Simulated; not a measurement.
# CoCl2, HSE06: a self-consistent calculation at fixed positions

Program: an electronic-structure code (development build), plane waves with its own PAW datasets. The cell is a known structure type with other elements put in, then strained and with its atoms displaced. It was generated, and needn't be a real material.

## Input

Lengths are in Å, energies in eV and positions fractional. Keys for the starting density, mixing and convergence are left out.

```yaml
crystal:
  lattice:
    - [3.565244, 0.00307, -0.00216]
    - [-1.779964, 3.069061, 0.000496]
    - [-0.003589, -0.001121, 5.883322]
  atoms:
    - { symbol: Co, position: [0.015098, 0.031671, 0.001647], spin: 3.0 }
    - { symbol: Cl, position: [0.352123, 0.698342, 0.244808] }
    - { symbol: Cl, position: [0.696327, 0.355336, 0.751348] }
kpoints:
  mp_grid: { grid: [6, 6, 3], shift: [0, 0, 0] }
magnetization:
  spin_polarized: true
scf:
  occupations: { method: fermi_dirac, width: 0.1468 }
hamiltonian:
  pseudopotentials: { kind: paw }
  xc: hse06
basis:
  ecutwfc: 420
```

## Result

- Free energy: -7288.0059 eV per cell, -2429.3353 eV per atom (its zero depends on the PAW datasets)
- Energy extrapolated to zero smearing: -7288.0059 eV per cell
- Valence electrons: 31
- k-points at the start of the run: 56
- Spin: collinear
- Total spin moment of the cell: about 3.0 μB

Electrons near each atom are the smooth valence density's integral over a sphere (radii in Å: Co 1.39, Cl 1.28). The spheres may overlap, only waves up to 11 Å⁻¹ are summed, and the values aren't ionic charges. The spin moments are the program's own, from other spheres that don't overlap.

| Atom | Electrons | Spin moment, μB |
|---|---|---|
| Co 1 | 15.89 | 2.71 |
| Cl 2 | 6.26 | 0.10 |
| Cl 3 | 6.25 | 0.10 |

Long-wave Fourier components of the smooth valence density, as its integral over the cell times exp(-iG·r), in electrons:

| h k l | d, Å | Re | Im |
|---|---|---|---|
| 0 0 1 | 5.883 | 15.5 | -0.14 |
| 1 0 0 | 3.086 | 9.09 | -0.67 |
| 1 -1 0 | 3.081 | 8.41 | 1.24 |
| 0 1 0 | 3.071 | 8.88 | -1.90 |
| 0 0 2 | 2.942 | 5.53 | -0.42 |
| 1 0 -1 | 2.734 | 17.0 | -1.85 |
| 1 0 1 | 2.731 | 6.38 | -0.47 |
| 1 -1 -1 | 2.730 | 6.60 | 1.34 |
| 1 -1 1 | 2.728 | 16.7 | 1.25 |
| 0 1 -1 | 2.723 | 6.29 | -1.25 |
| 0 1 1 | 2.722 | 16.7 | -3.26 |
| 1 0 -2 | 2.131 | 11.9 | -1.06 |
| 1 -1 -2 | 2.128 | 11.7 | 1.25 |
| 1 0 2 | 2.128 | 11.4 | -1.34 |

This state isn't known to be the ground state.
